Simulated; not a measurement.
# Ru4Ge4Lu4, r2SCAN: a self-consistent calculation at fixed positions

Program: an electronic-structure code (development build), plane waves with its own PAW datasets. The cell matches entry 1521568 of the Crystallography Open Database, at 0.971 times its volume per atom.

## Input

Lengths are in Å, energies in eV and positions fractional. Keys for the starting density, mixing and convergence are left out.

```yaml
crystal:
  lattice:
    - [6.804962, 0.0, 0.0]
    - [0.0, 4.218066, 0.0]
    - [0.0, 0.0, 7.234791]
  atoms:
    - { symbol: Ru, position: [0.158, 0.25, 0.562] }
    - { symbol: Ru, position: [0.342, 0.75, 0.062] }
    - { symbol: Ru, position: [0.658, 0.25, 0.938] }
    - { symbol: Ru, position: [0.842, 0.75, 0.438] }
    - { symbol: Ge, position: [0.794, 0.25, 0.612] }
    - { symbol: Ge, position: [0.706, 0.75, 0.112] }
    - { symbol: Ge, position: [0.294, 0.25, 0.888] }
    - { symbol: Ge, position: [0.206, 0.75, 0.388] }
    - { symbol: Lu, position: [0.495, 0.25, 0.309] }
    - { symbol: Lu, position: [0.005, 0.75, 0.809] }
    - { symbol: Lu, position: [0.995, 0.25, 0.191] }
    - { symbol: Lu, position: [0.505, 0.75, 0.691] }
kpoints:
  mp_grid: { grid: [3, 4, 3], shift: [0.5, 0.0, 0.5] }
magnetization:
  spin_polarized: false
scf:
  occupations: { method: fermi_dirac, width: 0.0126 }
  lower_state_search: "off"
hamiltonian:
  pseudopotentials: { kind: paw }
  xc: r2scan
basis:
  ecutwfc: 500
```

## Result

- Free energy: -99758.4165 eV per cell, -8313.2014 eV per atom (its zero depends on the PAW datasets)
- Energy extrapolated to zero smearing: -99758.4154 eV per cell
- Valence electrons: 220
- k-points at the start of the run: 12
- Spin: not polarised

Electrons near each atom are the smooth valence density's integral over a sphere (radii in Å: Ru 1.40, Ge 1.40, Lu 1.40). The spheres may overlap, only waves up to 11 Å⁻¹ are summed, and the values aren't ionic charges.

| Atom | Electrons |
|---|---|
| Ru 1 | 15.45 |
| Ru 2 | 15.45 |
| Ru 3 | 15.45 |
| Ru 4 | 15.45 |
| Ge 5 | 13.46 |
| Ge 6 | 13.46 |
| Ge 7 | 13.46 |
| Ge 8 | 13.46 |
| Lu 9 | 22.97 |
| Lu 10 | 22.97 |
| Lu 11 | 22.97 |
| Lu 12 | 22.97 |

Long-wave Fourier components of the smooth valence density, as its integral over the cell times exp(-iG·r), in electrons:

| h k l | d, Å | Re | Im |
|---|---|---|---|
| 1 0 1 | 4.957 | -5.87 | 0.00 |
| 1 0 -1 | 4.957 | -5.87 | 0.00 |
| 0 1 1 | 3.644 | -25.9 | 0.00 |
| 0 1 -1 | 3.644 | 25.9 | 0.00 |
| 0 0 2 | 3.617 | -17.0 | 0.00 |
| 2 0 0 | 3.402 | 20.6 | 0.00 |
| 1 1 1 | 3.212 | 3.30 | 0.00 |
| 1 1 -1 | 3.212 | 3.30 | 0.00 |
| 1 -1 1 | 3.212 | -3.30 | 0.00 |
| 1 -1 -1 | 3.212 | -3.30 | 0.00 |
| 1 0 2 | 3.194 | 15.5 | 0.00 |
| 1 0 -2 | 3.194 | -15.5 | 0.00 |
| 2 0 1 | 3.079 | 4.48 | 0.00 |
| 2 0 -1 | 3.079 | -4.48 | 0.00 |

This state isn't known to be the ground state.
